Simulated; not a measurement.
# Hf2Al2Ge2, PBE: a self-consistent calculation at fixed positions

Program: an electronic-structure code (development build), plane waves with its own PAW datasets. The cell is a known structure type with other elements put in, at an estimated volume. It was generated, and needn't be a real material.

## Input

Lengths are in Å, energies in eV and positions fractional. Keys for the starting density, mixing and convergence are left out.

```yaml
crystal:
  lattice:
    - [4.06994, 0.0, 0.0]
    - [0.0, 4.06994, 0.0]
    - [0.0, 0.0, 6.16938]
  atoms:
    - { symbol: Hf, position: [0.0, 0.0, 0.0] }
    - { symbol: Hf, position: [0.5, 0.5, 0.0] }
    - { symbol: Al, position: [0.5, 0.0, 0.727] }
    - { symbol: Al, position: [0.0, 0.5, 0.273] }
    - { symbol: Ge, position: [0.5, 0.0, 0.28] }
    - { symbol: Ge, position: [0.0, 0.5, 0.72] }
kpoints:
  mp_grid: { grid: [5, 5, 3], shift: [0.0, 0.0, 0.5] }
magnetization:
  spin_polarized: false
scf:
  occupations: { method: fermi_dirac }
  lower_state_search: "off"
hamiltonian:
  pseudopotentials: { kind: paw }
  xc: pbe
basis:
  ecutwfc: 420
```

## Result

- Free energy: -41107.1307 eV per cell, -6851.1885 eV per atom (its zero depends on the PAW datasets)
- Energy extrapolated to zero smearing: -41107.0794 eV per cell
- Valence electrons: 86
- k-points at the start of the run: 12
- Spin: not polarised

Electrons near each atom are the smooth valence density's integral over a sphere (radii in Å: Hf 1.40, Al 1.40, Ge 1.40). The spheres may overlap, only waves up to 11 Å⁻¹ are summed, and the values aren't ionic charges.

| Atom | Electrons |
|---|---|
| Hf 1 | 24.68 |
| Hf 2 | 24.68 |
| Al 3 | 2.32 |
| Al 4 | 2.32 |
| Ge 5 | 13.19 |
| Ge 6 | 13.19 |

Long-wave Fourier components of the smooth valence density, as its integral over the cell times exp(-iG·r), in electrons:

| h k l | d, Å | Re | Im |
|---|---|---|---|
| 0 0 1 | 6.169 | 41.4 | 0.00 |
| 0 1 1 | 3.397 | 0.00 | -18.8 |
| 0 1 -1 | 3.397 | 0.00 | 18.8 |
| 1 0 1 | 3.397 | 0.00 | 18.8 |
| 1 0 -1 | 3.397 | 0.00 | -18.8 |
| 0 0 2 | 3.085 | 16.3 | 0.00 |
| 1 1 0 | 2.878 | 14.2 | 0.00 |
| 1 -1 0 | 2.878 | 14.2 | 0.00 |
| 1 1 1 | 2.608 | 34.8 | 0.00 |
| 1 1 -1 | 2.608 | 34.8 | 0.00 |
| 1 -1 1 | 2.608 | 34.8 | 0.00 |
| 1 -1 -1 | 2.608 | 34.8 | 0.00 |
| 0 1 2 | 2.458 | 0.00 | 6.35 |
| 0 1 -2 | 2.458 | 0.00 | -6.35 |

This state isn't known to be the ground state.
